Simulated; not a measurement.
# Tb3Ge4Cr4, a composed functional +U: a self-consistent calculation at fixed positions

Program: an electronic-structure code (development build), plane waves with its own PAW datasets. The cell is a known structure type with other elements put in, at an estimated volume. It was generated, and needn't be a real material.

## Input

Lengths are in Å, energies in eV and positions fractional. Keys for the starting density, mixing and convergence are left out.

```yaml
crystal:
  lattice:
    - [0.0, 0.0, 4.23762488]
    - [0.0, -6.69827626, 0.0]
    - [7.03259437, 3.34913813, -2.11881244]
  atoms:
    - { symbol: Tb, position: [0.1309, 0.1309, 0.2618] }
    - { symbol: Tb, position: [0.8691, 0.8691, 0.7382] }
    - { symbol: Tb, position: [0.0, 0.5, 0.0] }
    - { symbol: Ge, position: [0.2158, 0.7158, 0.4316] }
    - { symbol: Ge, position: [0.7842, 0.2842, 0.5684] }
    - { symbol: Cr, position: [0.3294, 0.1424, 0.6588] }
    - { symbol: Cr, position: [0.6706, 0.8576, 0.3412] }
    - { symbol: Cr, position: [0.3294, 0.5164, 0.6588] }
    - { symbol: Cr, position: [0.6706, 0.4836, 0.3412] }
    - { symbol: Ge, position: [0.5, 0.807, 0.0] }
    - { symbol: Ge, position: [0.5, 0.193, 0.0] }
kpoints:
  mp_grid: { grid: [5, 3, 3], shift: [0.5, 0.0, 0.5] }
magnetization:
  spin_polarized: false
scf:
  occupations: { method: fermi_dirac }
hamiltonian:
  pseudopotentials: { kind: paw }
  xc: { exchange: { pbe: 0.25, slater: 0.75 }, correlation: pbe }
  hubbard:
    projectors: all-electron-ortho-atomic
    sites:
      - { species: Cr, l: d, u_eff: 4.36 }
      - { species: Tb, l: f, u_eff: 3.15 }
basis:
  ecutwfc: 420
```

## Result

- Free energy: -59257.4342 eV per cell, -5387.0395 eV per atom (its zero depends on the PAW datasets)
- Energy extrapolated to zero smearing: -59257.1905 eV per cell
- Valence electrons: 169
- k-points at the start of the run: 23 (the crystal's symmetry wasn't imposed)
- Spin: not polarised

Electrons near each atom are the smooth valence density's integral over a sphere (radii in Å: Tb 1.40, Ge 1.40, Cr 1.40). The spheres may overlap, only waves up to 11 Å⁻¹ are summed, and the values aren't ionic charges.

| Atom | Electrons |
|---|---|
| Tb 1 | 16.93 |
| Tb 2 | 16.93 |
| Tb 3 | 16.81 |
| Ge 4 | 13.27 |
| Ge 5 | 13.27 |
| Cr 6 | 13.46 |
| Cr 7 | 13.47 |
| Cr 8 | 13.47 |
| Cr 9 | 13.46 |
| Ge 10 | 13.20 |
| Ge 11 | 13.20 |

Eigenvalues of the Hubbard occupation matrices (for one spin):

- Tb 1 4f: 0.06 0.09 0.09 0.99 0.99 0.99 1.00
- Tb 2 4f: 0.06 0.09 0.09 0.99 0.99 0.99 1.00
- Tb 3 4f: 0.05 0.05 0.13 0.99 0.99 0.99 1.00
- Cr 6 3d: 0.18 0.25 0.55 0.76 0.82
- Cr 7 3d: 0.18 0.25 0.55 0.76 0.82
- Cr 8 3d: 0.18 0.25 0.55 0.76 0.82
- Cr 9 3d: 0.18 0.25 0.55 0.76 0.82

Long-wave Fourier components of the smooth valence density, as its integral over the cell times exp(-iG·r), in electrons:

| h k l | d, Å | Re | Im |
|---|---|---|---|
| 0 0 1 | 7.033 | -11.1 | 0.00 |
| 0 1 0 | 6.048 | 0.13 | 0.00 |
| 0 1 -1 | 6.048 | 0.13 | 0.00 |
| 1 0 0 | 4.058 | -5.65 | 0.00 |
| 1 0 -1 | 4.058 | -5.64 | 0.00 |
| 0 1 1 | 3.841 | 2.46 | 0.00 |
| 0 1 -2 | 3.841 | 2.46 | 0.00 |
| 1 1 -1 | 3.581 | 0.60 | 0.00 |
| 1 -1 0 | 3.581 | 0.60 | 0.00 |
| 0 0 2 | 3.516 | 5.32 | 0.00 |
| 0 2 -1 | 3.349 | 14.6 | 0.00 |
| 1 1 0 | 3.191 | -10.9 | 0.05 |
| 1 1 -2 | 3.191 | -10.9 | -0.05 |
| 1 -1 1 | 3.191 | -10.9 | -0.05 |

This state isn't known to be the ground state.
